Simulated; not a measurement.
# Cs2Ni2Cl6, LDA: a self-consistent calculation at fixed positions

Program: an electronic-structure code (development build), plane waves with its own PAW datasets. The cell matches entry 1562945 of the Crystallography Open Database, at 1.002 times its volume per atom.

## Input

Lengths are in Å, energies in eV and positions fractional. Keys for the starting density, mixing and convergence are left out.

```yaml
crystal:
  lattice:
    - [7.12426892, 0.0, 0.0]
    - [-3.56213446, 6.16979603, 0.0]
    - [0.0, 0.0, 5.91328833]
  atoms:
    - { symbol: Cs, position: [0.3333, 0.6667, 0.75] }
    - { symbol: Cs, position: [0.6666, 0.3333, 0.25] }
    - { symbol: Ni, position: [0.0, 0.0, 0.0] }
    - { symbol: Ni, position: [0.0, 0.0, 0.5] }
    - { symbol: Cl, position: [0.15432, 0.30864, 0.25] }
    - { symbol: Cl, position: [0.84568, 0.15432, 0.75] }
    - { symbol: Cl, position: [0.69136, 0.84568, 0.25] }
    - { symbol: Cl, position: [0.84568, 0.69136, 0.75] }
    - { symbol: Cl, position: [0.15432, 0.84568, 0.25] }
    - { symbol: Cl, position: [0.30864, 0.15432, 0.75] }
kpoints:
  mp_grid: { grid: [3, 3, 3], shift: [0.0, 0.0, 0.0] }
magnetization:
  spin_polarized: false
scf:
  occupations: { method: fermi_dirac }
  lower_state_search: "off"
hamiltonian:
  pseudopotentials: { kind: paw }
  xc: lda
basis:
  ecutwfc: 420
```

## Result

- Free energy: -28831.9197 eV per cell, -2883.1920 eV per atom (its zero depends on the PAW datasets)
- Energy extrapolated to zero smearing: -28831.7095 eV per cell
- Valence electrons: 96
- k-points at the start of the run: 8
- Spin: not polarised

Electrons near each atom are the smooth valence density's integral over a sphere (radii in Å: Cs 1.40, Ni 1.38, Cl 1.28). The spheres may overlap, only waves up to 11 Å⁻¹ are summed, and the values aren't ionic charges.

| Atom | Electrons |
|---|---|
| Cs 1 | 6.68 |
| Cs 2 | 6.68 |
| Ni 3 | 17.46 |
| Ni 4 | 17.46 |
| Cl 5 | 6.18 |
| Cl 6 | 6.18 |
| Cl 7 | 6.18 |
| Cl 8 | 6.18 |
| Cl 9 | 6.18 |
| Cl 10 | 6.18 |

Long-wave Fourier components of the smooth valence density, as its integral over the cell times exp(-iG·r), in electrons:

| h k l | d, Å | Re | Im |
|---|---|---|---|
| 1 0 0 | 6.170 | 35.7 | 0.00 |
| 1 -1 0 | 6.170 | 35.7 | 0.00 |
| 0 1 0 | 6.170 | 35.7 | 0.00 |
| 1 0 1 | 4.269 | 1.55 | 0.00 |
| 1 0 -1 | 4.269 | -1.55 | 0.00 |
| 1 -1 1 | 4.269 | -1.55 | 0.00 |
| 1 -1 -1 | 4.269 | 1.55 | 0.00 |
| 0 1 1 | 4.269 | -1.56 | 0.00 |
| 0 1 -1 | 4.269 | 1.56 | 0.00 |
| 2 -1 0 | 3.562 | 28.8 | 0.01 |
| 1 1 0 | 3.562 | 28.8 | 0.00 |
| 1 -2 0 | 3.562 | 28.8 | 0.00 |
| 2 0 0 | 3.085 | 13.6 | 0.00 |
| 2 -2 0 | 3.085 | 13.6 | 0.00 |

This state isn't known to be the ground state.
